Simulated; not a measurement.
# Y3Na4O8, r2SCAN: a self-consistent calculation at fixed positions

Program: an electronic-structure code (development build), plane waves with its own PAW datasets. The cell is a crystal's, with a point defect. It was generated, and needn't be a real material.

## Input

Lengths are in Å, energies in eV and positions fractional. Keys for the starting density, mixing and convergence are left out.

```yaml
crystal:
  lattice:
    - [-0.210694, 6.167287, 3.049504]
    - [4.937508, -0.235587, 3.309125]
    - [4.951152, -0.073468, -3.121322]
  atoms:
    - { symbol: "Y", position: [0.616618, 0.6963, 0.041869] }
    - { symbol: Na, position: [0.116891, 0.436121, 0.305722] }
    - { symbol: Na, position: [0.866719, 0.566767, 0.705246] }
    - { symbol: "Y", position: [0.065774, 0.95045, 0.796508] }
    - { symbol: "Y", position: [0.903889, 0.066821, 0.182846] }
    - { symbol: O, position: [0.63072, 0.928052, 0.28984] }
    - { symbol: O, position: [0.622862, 0.471427, 0.853705] }
    - { symbol: O, position: [0.34411, 0.072548, 0.740183] }
    - { symbol: O, position: [0.333407, 0.589689, 0.116782] }
    - { symbol: Na, position: [0.57886, 0.179122, 0.564091] }
    - { symbol: Na, position: [0.378274, 0.806191, 0.420013] }
    - { symbol: O, position: [0.115567, 0.18301, 0.026564] }
    - { symbol: O, position: [0.12127, 0.707789, 0.57076] }
    - { symbol: O, position: [0.882201, 0.784848, 0.975384] }
    - { symbol: O, position: [0.869773, 0.320175, 0.385183] }
kpoints:
  mp_grid: { grid: [3, 4, 4], shift: [0.0, 0.0, 0.0] }
magnetization:
  spin_polarized: false
scf:
  occupations: { method: fermi_dirac }
  lower_state_search: "off"
hamiltonian:
  pseudopotentials: { kind: paw }
  xc: r2scan
total_charge: 2
basis:
  ecutwfc: 500
```

## Result

- Free energy: -22102.9451 eV per cell, -1473.5297 eV per atom (its zero depends on the PAW datasets)
- Energy extrapolated to zero smearing: -22102.6088 eV per cell
- Valence electrons: 115
- k-points at the start of the run: 26
- Spin: not polarised

Electrons near each atom are the smooth valence density's integral over a sphere (radii in Å: Y 1.40, Na 1.40, O 0.95). The spheres may overlap, only waves up to 11 Å⁻¹ are summed, and the values aren't ionic charges.

| Atom | Electrons |
|---|---|
| Y 1 | 9.25 |
| Na 2 | 8.74 |
| Na 3 | 8.61 |
| Y 4 | 9.25 |
| Y 5 | 9.17 |
| O 6 | 5.44 |
| O 7 | 5.54 |
| O 8 | 5.48 |
| O 9 | 5.48 |
| Na 10 | 8.34 |
| Na 11 | 8.48 |
| O 12 | 5.58 |
| O 13 | 5.47 |
| O 14 | 5.79 |
| O 15 | 5.64 |

Long-wave Fourier components of the smooth valence density, as its integral over the cell times exp(-iG·r), in electrons:

| h k l | d, Å | Re | Im |
|---|---|---|---|
| 1 0 0 | 6.233 | 9.79 | 4.87 |
| 0 1 0 | 5.118 | 3.33 | 9.75 |
| 0 1 1 | 4.937 | -2.94 | 8.11 |
| 0 0 1 | 4.930 | 1.91 | -2.73 |
| 1 0 -1 | 4.902 | 5.81 | 5.48 |
| 1 1 0 | 4.835 | 1.19 | -8.50 |
| 1 -1 -1 | 3.995 | -6.04 | -0.60 |
| 1 1 1 | 3.756 | 3.79 | -7.38 |
| 1 -1 0 | 3.429 | -3.85 | 1.52 |
| 1 0 1 | 3.294 | 2.78 | 4.70 |
| 2 0 -1 | 3.269 | -2.88 | -5.23 |
| 1 1 -1 | 3.212 | 2.07 | -6.52 |
| 2 1 0 | 3.181 | -0.12 | -1.19 |
| 2 0 0 | 3.116 | 6.95 | -4.07 |

This state isn't known to be the ground state.
